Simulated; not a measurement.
# Ca4H8, r2SCAN: a self-consistent calculation at fixed positions

Program: an electronic-structure code (development build), plane waves with its own PAW datasets. The cell matches entry 4030809 of the Crystallography Open Database, at 1.031 times its volume per atom.

## Input

Lengths are in Å, energies in eV and positions fractional. Keys for the starting density, mixing and convergence are left out.

```yaml
crystal:
  lattice:
    - [6.056749, 0.0, 0.0]
    - [0.0, 3.63506, 0.0]
    - [0.0, 0.0, 6.876102]
  atoms:
    - { symbol: Ca, position: [0.2606, 0.25, 0.8906] }
    - { symbol: Ca, position: [0.2394, 0.75, 0.3906] }
    - { symbol: Ca, position: [0.7606, 0.25, 0.6094] }
    - { symbol: Ca, position: [0.7394, 0.75, 0.1094] }
    - { symbol: H, position: [0.63, 0.25, 0.96] }
    - { symbol: H, position: [0.87, 0.75, 0.46] }
    - { symbol: H, position: [0.13, 0.25, 0.54] }
    - { symbol: H, position: [0.37, 0.75, 0.04] }
    - { symbol: H, position: [0.98, 0.25, 0.16] }
    - { symbol: H, position: [0.52, 0.75, 0.66] }
    - { symbol: H, position: [0.48, 0.25, 0.34] }
    - { symbol: H, position: [0.02, 0.75, 0.84] }
kpoints:
  mp_grid: { grid: [3, 5, 3], shift: [0.5, 0.0, 0.0] }
magnetization:
  spin_polarized: false
scf:
  occupations: { method: cold, width: 0.0168 }
  lower_state_search: "off"
hamiltonian:
  pseudopotentials: { kind: paw }
  xc: r2scan
basis:
  ecutwfc: 500
```

## Result

- Free energy: -7421.6001 eV per cell, -618.4667 eV per atom (its zero depends on the PAW datasets)
- Energy extrapolated to zero smearing: -7421.6001 eV per cell
- Valence electrons: 48
- k-points at the start of the run: 12
- Spin: not polarised

Electrons near each atom are the smooth valence density's integral over a sphere (radii in Å: Ca 1.40, H 0.66). The spheres may overlap, only waves up to 11 Å⁻¹ are summed, and the values aren't ionic charges.

| Atom | Electrons |
|---|---|
| Ca 1 | 8.42 |
| Ca 2 | 8.42 |
| Ca 3 | 8.42 |
| Ca 4 | 8.42 |
| H 5 | 0.69 |
| H 6 | 0.69 |
| H 7 | 0.69 |
| H 8 | 0.69 |
| H 9 | 0.64 |
| H 10 | 0.64 |
| H 11 | 0.64 |
| H 12 | 0.64 |

Long-wave Fourier components of the smooth valence density, as its integral over the cell times exp(-iG·r), in electrons:

| h k l | d, Å | Re | Im |
|---|---|---|---|
| 1 0 1 | 4.545 | -2.09 | 0.00 |
| 1 0 -1 | 4.545 | -2.09 | 0.00 |
| 0 0 2 | 3.438 | 6.66 | 0.00 |
| 0 1 1 | 3.214 | 13.0 | 0.00 |
| 0 1 -1 | 3.214 | -13.0 | 0.00 |
| 2 0 0 | 3.028 | -19.5 | 0.00 |
| 1 0 2 | 2.990 | 21.1 | 0.00 |
| 1 0 -2 | 2.990 | -21.1 | 0.00 |
| 1 1 1 | 2.839 | -14.0 | 0.00 |
| 1 1 -1 | 2.839 | -14.0 | 0.00 |
| 1 -1 1 | 2.839 | 14.0 | 0.00 |
| 1 -1 -1 | 2.839 | 14.0 | 0.00 |
| 2 0 1 | 2.772 | -0.27 | 0.00 |
| 2 0 -1 | 2.772 | 0.27 | 0.00 |

This state isn't known to be the ground state.
